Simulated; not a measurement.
# AsCH3, a composed functional: a self-consistent calculation at fixed positions

Program: an electronic-structure code (development build), plane waves with its own PAW datasets. The system is an isolated atom, molecule or cluster in a periodic box.

## Input

Lengths are in Å, energies in eV and positions fractional. Keys for the starting density, mixing and convergence are left out.

```yaml
crystal:
  lattice:
    - [13.2355, 0.0, 0.0]
    - [0.0, 11.218444, 0.0]
    - [0.0, 0.0, 13.564318]
  atoms:
    - { symbol: As, position: [0.567169914, 0.46983895, 0.493674066] }
    - { symbol: C, position: [0.458231004, 0.513276198, 0.463464047] }
    - { symbol: H, position: [0.601763297, 0.478173716, 0.61141711] }
    - { symbol: H, position: [0.431579447, 0.497798994, 0.38858289] }
    - { symbol: H, position: [0.398236703, 0.53016105, 0.520471966] }
kpoints:
  mp_grid: { grid: [1, 1, 1], shift: [0.0, 0.0, 0.0] }
magnetization:
  spin_polarized: false
scf:
  occupations: { method: fermi_dirac }
  lower_state_search: "off"
hamiltonian:
  pseudopotentials: { kind: paw }
  xc: { exchange: { rpbe: 0.53, b88: 0.47 }, correlation: pbe }
basis:
  ecutwfc: 420
```

## Result

- Free energy: -5161.4902 eV per cell, -1032.2980 eV per atom (its zero depends on the PAW datasets)
- Energy extrapolated to zero smearing: -5161.4902 eV per cell
- Valence electrons: 22
- k-points at the start of the run: 1
- Spin: not polarised

Electrons near each atom are the smooth valence density's integral over a sphere (radii in Å: As 1.40, C 1.06, H 0.66). The spheres may overlap, only waves up to 11 Å⁻¹ are summed, and the values aren't ionic charges.

| Atom | Electrons |
|---|---|
| As 1 | 14.78 |
| C 2 | 4.59 |
| H 3 | 0.63 |
| H 4 | 0.86 |
| H 5 | 0.82 |

Long-wave Fourier components of the smooth valence density, as its integral over the cell times exp(-iG·r), in electrons:

| h k l | d, Å | Re | Im |
|---|---|---|---|
| 0 0 1 | 13.564 | -20.9 | -1.36 |
| 1 0 0 | 13.236 | -19.5 | 4.66 |
| 0 1 0 | 11.218 | -20.9 | -2.38 |
| 1 0 1 | 9.473 | 18.1 | -3.20 |
| 1 0 -1 | 9.473 | 19.1 | -5.82 |
| 0 1 1 | 8.645 | 19.9 | 3.59 |
| 0 1 -1 | 8.645 | 19.9 | 1.01 |
| 1 1 0 | 8.558 | 20.0 | -2.32 |
| 1 -1 0 | 8.558 | 17.2 | -6.50 |
| 1 1 1 | 7.238 | -18.5 | 0.98 |
| 1 1 -1 | 7.238 | -19.5 | 3.51 |
| 1 -1 1 | 7.238 | -15.9 | 5.07 |
| 1 -1 -1 | 7.238 | -16.9 | 7.54 |
| 0 0 2 | 6.782 | 18.1 | 2.53 |

This state isn't known to be the ground state.
